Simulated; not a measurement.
# Mg6Au, r2SCAN: a self-consistent calculation at fixed positions

Program: an electronic-structure code (development build), plane waves with its own PAW datasets. The system is an isolated atom, molecule or cluster in a periodic box.

## Input

Lengths are in Å, energies in eV and positions fractional. Keys for the starting density, mixing and convergence are left out.

```yaml
crystal:
  lattice:
    - [15.78656, 0.0, 0.0]
    - [0.0, 16.489307, 0.0]
    - [0.0, 0.0, 15.171846]
  atoms:
    - { symbol: Mg, position: [0.376285408, 0.395267357, 0.417534745] }
    - { symbol: Mg, position: [0.427426015, 0.635574713, 0.391531279] }
    - { symbol: Mg, position: [0.57122089, 0.360248748, 0.444344594] }
    - { symbol: Mg, position: [0.623714592, 0.599493745, 0.417002389] }
    - { symbol: Mg, position: [0.453629171, 0.399857856, 0.608468721] }
    - { symbol: Mg, position: [0.50563657, 0.639751252, 0.58262602] }
    - { symbol: Au, position: [0.492534508, 0.504229051, 0.475871036] }
kpoints:
  mp_grid: { grid: [1, 1, 1], shift: [0.0, 0.0, 0.0] }
magnetization:
  spin_polarized: false
scf:
  occupations: { method: fermi_dirac, width: 0.0257 }
  lower_state_search: "off"
hamiltonian:
  pseudopotentials: { kind: paw }
  xc: r2scan
total_charge: 1
basis:
  ecutwfc: 500
```

## Result

- Free energy: -24710.9605 eV per cell, -3530.1372 eV per atom (its zero depends on the PAW datasets)
- Energy extrapolated to zero smearing: -24710.9251 eV per cell
- Valence electrons: 78
- k-points at the start of the run: 1
- Spin: not polarised

Electrons near each atom are the smooth valence density's integral over a sphere (radii in Å: Mg 1.40, Au 1.40). The spheres may overlap, only waves up to 11 Å⁻¹ are summed, and the values aren't ionic charges.

| Atom | Electrons |
|---|---|
| Mg 1 | 8.70 |
| Mg 2 | 8.70 |
| Mg 3 | 8.71 |
| Mg 4 | 8.70 |
| Mg 5 | 8.70 |
| Mg 6 | 8.69 |
| Au 7 | 17.93 |

Long-wave Fourier components of the smooth valence density, as its integral over the cell times exp(-iG·r), in electrons:

| h k l | d, Å | Re | Im |
|---|---|---|---|
| 0 1 0 | 16.489 | -60.8 | 1.83 |
| 1 0 0 | 15.787 | -68.8 | -3.37 |
| 0 0 1 | 15.172 | -67.7 | -10.9 |
| 1 1 0 | 11.403 | 50.3 | 0.77 |
| 1 -1 0 | 11.403 | 57.4 | 4.92 |
| 0 1 1 | 11.165 | 55.1 | 7.53 |
| 0 1 -1 | 11.165 | 51.4 | -9.45 |
| 1 0 1 | 10.939 | 60.2 | 9.56 |
| 1 0 -1 | 10.939 | 59.7 | -5.34 |
| 1 1 1 | 9.116 | -46.3 | -6.77 |
| 1 1 -1 | 9.116 | -42.5 | 5.46 |
| 1 -1 1 | 9.116 | -49.1 | -8.91 |
| 1 -1 -1 | 9.116 | -51.4 | 2.47 |
| 0 2 0 | 8.245 | 21.5 | -1.16 |

This state isn't known to be the ground state.
